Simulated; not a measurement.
# Al4Sr3F2Br2, a composed functional: a self-consistent calculation at fixed positions

Program: an electronic-structure code (development build), plane waves with its own PAW datasets. The cell is a stack of two films. It was generated, and needn't be a real material.

## Input

Lengths are in Å, energies in eV and positions fractional. Keys for the starting density, mixing and convergence are left out.

```yaml
crystal:
  lattice:
    - [4.505294, 0.029469, 0.091144]
    - [-0.029469, -4.535673, -0.059016]
    - [0.279897, 0.181233, 14.062201]
  atoms:
    - { symbol: Al, position: [0.348154, 0.722534, 0.073389] }
    - { symbol: Al, position: [0.855075, 0.201137, 0.06654] }
    - { symbol: Al, position: [0.875578, 0.728073, 0.348051] }
    - { symbol: Al, position: [0.788368, 0.720208, 0.189353] }
    - { symbol: Sr, position: [0.400855, 0.287158, 0.266967] }
    - { symbol: Sr, position: [0.97337, 0.801931, 0.930975] }
    - { symbol: Sr, position: [0.49373, 0.297266, 0.699296] }
    - { symbol: F, position: [0.911068, 0.334021, 0.828911] }
    - { symbol: F, position: [0.410703, 0.883302, 0.828598] }
    - { symbol: Br, position: [0.974153, 0.784817, 0.637842] }
    - { symbol: Br, position: [0.502164, 0.344327, 0.473989] }
kpoints:
  mp_grid: { grid: [4, 4, 2], shift: [0.5, 0.5, 0.0] }
magnetization:
  spin_polarized: false
scf:
  occupations: { method: fermi_dirac }
  lower_state_search: "off"
hamiltonian:
  pseudopotentials: { kind: paw }
  xc: { exchange: b88, correlation: pbe }
basis:
  ecutwfc: 420
```

## Result

- Free energy: -20048.3776 eV per cell, -1822.5798 eV per atom (its zero depends on the PAW datasets)
- Energy extrapolated to zero smearing: -20048.2963 eV per cell
- Valence electrons: 70
- k-points at the start of the run: 16
- Spin: not polarised

Electrons near each atom are the smooth valence density's integral over a sphere (radii in Å: Al 1.40, Sr 1.40, F 0.96, Br 1.40). The spheres may overlap, only waves up to 11 Å⁻¹ are summed, and the values aren't ionic charges.

| Atom | Electrons |
|---|---|
| Al 1 | 1.97 |
| Al 2 | 1.93 |
| Al 3 | 1.88 |
| Al 4 | 2.27 |
| Sr 5 | 8.13 |
| Sr 6 | 8.14 |
| Sr 7 | 7.90 |
| F 8 | 6.67 |
| F 9 | 6.67 |
| Br 10 | 6.10 |
| Br 11 | 6.05 |

Long-wave Fourier components of the smooth valence density, as its integral over the cell times exp(-iG·r), in electrons:

| h k l | d, Å | Re | Im |
|---|---|---|---|
| 0 0 1 | 14.050 | 4.71 | 12.6 |
| 0 0 2 | 7.025 | -11.7 | 7.59 |
| 0 0 3 | 4.683 | -2.77 | 5.75 |
| 0 1 0 | 4.534 | -1.68 | -4.00 |
| 1 0 0 | 4.502 | -3.99 | 0.16 |
| 0 1 -1 | 4.348 | 9.09 | 4.70 |
| 1 0 1 | 4.338 | 7.03 | 6.03 |
| 0 1 1 | 4.283 | 1.79 | 11.6 |
| 1 0 -1 | 4.239 | 12.1 | -4.16 |
| 1 0 2 | 3.861 | 8.92 | 5.07 |
| 0 1 -2 | 3.855 | 1.48 | 7.55 |
| 0 1 2 | 3.766 | 0.87 | 10.9 |
| 1 0 -2 | 3.724 | 7.58 | 0.97 |
| 0 0 4 | 3.513 | -0.13 | -0.66 |

This state isn't known to be the ground state.
